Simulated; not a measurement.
# Fe2Rb2S4, PBE: a self-consistent calculation at fixed positions

Program: an electronic-structure code (development build), plane waves with its own PAW datasets. The cell matches entry 1008341 of the Crystallography Open Database, at 1.027 times its volume per atom.

## Input

Lengths are in Å, energies in eV and positions fractional. Keys for the starting density, mixing and convergence are left out.

```yaml
crystal:
  lattice:
    - [3.654659, 5.933209, 0.0]
    - [3.654659, -5.933209, 0.0]
    - [2.061621, 0.0, -5.102691]
  atoms:
    - { symbol: Fe, position: [0.0, 0.0, 0.75] }
    - { symbol: Fe, position: [0.0, 0.0, 0.25] }
    - { symbol: Rb, position: [0.355, 0.645, 0.75] }
    - { symbol: Rb, position: [0.645, 0.355, 0.25] }
    - { symbol: S, position: [0.312, 0.106, 0.9] }
    - { symbol: S, position: [0.894, 0.688, 0.6] }
    - { symbol: S, position: [0.688, 0.894, 0.1] }
    - { symbol: S, position: [0.106, 0.312, 0.4] }
kpoints:
  mp_grid: { grid: [3, 3, 4], shift: [0.5, 0.5, 0.5] }
magnetization:
  spin_polarized: false
scf:
  occupations: { method: fermi_dirac }
  lower_state_search: "off"
hamiltonian:
  pseudopotentials: { kind: paw }
  xc: pbe
basis:
  ecutwfc: 420
```

## Result

- Free energy: -19108.6363 eV per cell, -2388.5795 eV per atom (its zero depends on the PAW datasets)
- Energy extrapolated to zero smearing: -19108.4743 eV per cell
- Valence electrons: 74
- k-points at the start of the run: 12
- Spin: not polarised

Electrons near each atom are the smooth valence density's integral over a sphere (radii in Å: Fe 1.40, Rb 1.40, S 1.32). The spheres may overlap, only waves up to 11 Å⁻¹ are summed, and the values aren't ionic charges.

| Atom | Electrons |
|---|---|
| Fe 1 | 15.68 |
| Fe 2 | 15.68 |
| Rb 3 | 7.45 |
| Rb 4 | 7.45 |
| S 5 | 5.24 |
| S 6 | 5.24 |
| S 7 | 5.24 |
| S 8 | 5.24 |

Long-wave Fourier components of the smooth valence density, as its integral over the cell times exp(-iG·r), in electrons:

| h k l | d, Å | Re | Im |
|---|---|---|---|
| 1 -1 0 | 5.933 | 30.8 | 0.00 |
| 0 1 0 | 5.885 | 24.2 | 0.00 |
| 1 0 0 | 5.885 | 24.2 | 0.00 |
| 0 1 1 | 4.682 | -3.18 | 0.00 |
| 1 0 1 | 4.682 | 3.18 | 0.00 |
| 1 -1 1 | 3.869 | -2.18 | 0.00 |
| 1 -1 -1 | 3.869 | 2.18 | 0.00 |
| 1 -2 0 | 3.416 | 31.8 | 0.00 |
| 2 -1 0 | 3.416 | 31.8 | 0.00 |
| 1 1 0 | 3.389 | 22.9 | 0.00 |
| 0 1 -1 | 3.353 | 14.5 | 0.00 |
| 1 0 -1 | 3.353 | -14.5 | 0.00 |
| 1 -2 -1 | 3.125 | 3.06 | 0.00 |
| 2 -1 1 | 3.125 | -3.06 | 0.00 |

This state isn't known to be the ground state.
